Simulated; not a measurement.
# VF3K, ωPBEh: a self-consistent calculation at fixed positions

Program: an electronic-structure code (development build), plane waves with its own PAW datasets. The cell is strained, with displaced atoms. It was generated, and needn't be a real material.

## Input

Lengths are in Å, energies in eV and positions fractional. Keys for the starting density, mixing and convergence are left out.

```yaml
crystal:
  lattice:
    - [4.09668, 0.049762, 0.013949]
    - [0.049762, 4.168536, -0.011608]
    - [0.013949, -0.011608, 4.262592]
  atoms:
    - { symbol: V, position: [0.507632, 0.524809, 0.512229], spin: 2.0 }
    - { symbol: F, position: [0.5093, 0.473148, 0.998902] }
    - { symbol: F, position: [0.966211, 0.532079, 0.542846] }
    - { symbol: F, position: [0.483223, 0.975266, 0.515776] }
    - { symbol: K, position: [0.022915, 0.020519, 0.003163] }
kpoints:
  mp_grid: { grid: [3, 3, 3], shift: [0, 0, 0] }
magnetization:
  spin_polarized: true
scf:
  occupations: { method: methfessel_paxton, width: 0.0118 }
hamiltonian:
  pseudopotentials: { kind: paw }
  xc: wpbeh
basis:
  ecutwfc: 420
```

## Result

The hybrid ran on the mesh above. Its free energy and density were then corrected to a 5×4×4 mesh, by adding the change that a PBE run showed between the two meshes.

- Free energy: -6883.2973 eV per cell, -1376.6595 eV per atom (its zero depends on the PAW datasets)
- Valence electrons: 43
- k-points at the start of the run: 14
- Spin: collinear
- Total spin moment of the cell: about 3.0 μB

Electrons near each atom are the smooth valence density's integral over a sphere (radii in Å: V 1.40, F 0.96, K 1.40). The spheres may overlap, only waves up to 11 Å⁻¹ are summed, and the values aren't ionic charges. The spin moments are the program's own, from other spheres that don't overlap.

| Atom | Electrons | Spin moment, μB |
|---|---|---|
| V 1 | 12.53 | 2.08 |
| F 2 | 6.76 | 0.02 |
| F 3 | 6.80 | 0.04 |
| F 4 | 6.79 | 0.04 |
| K 5 | 7.82 | 0.00 |

Long-wave Fourier components of the smooth valence density, as its integral over the cell times exp(-iG·r), in electrons:

| h k l | d, Å | Re | Im |
|---|---|---|---|
| 0 0 1 | 4.263 | -9.65 | 3.01 |
| 0 1 0 | 4.168 | -9.69 | 1.91 |
| 1 0 0 | 4.096 | -10.0 | 0.59 |
| 0 1 -1 | 2.988 | 8.05 | -3.14 |
| 0 1 1 | 2.972 | 7.03 | -6.47 |
| 1 0 1 | 2.963 | 7.69 | -1.22 |
| 1 1 0 | 2.957 | 7.58 | -3.92 |
| 1 0 -1 | 2.943 | 8.23 | -1.46 |
| 1 -1 0 | 2.887 | 7.90 | -2.34 |
| 1 1 1 | 2.431 | 11.2 | 0.96 |
| 1 1 -1 | 2.429 | 10.7 | 3.47 |
| 1 -1 1 | 2.400 | 11.0 | -1.43 |
| 1 -1 -1 | 2.381 | 10.0 | 0.85 |
| 0 0 2 | 2.131 | 21.7 | -4.07 |

This state isn't known to be the ground state. A hybrid can settle in a wrong state on a partly filled d or f shell, so these values are doubtful.
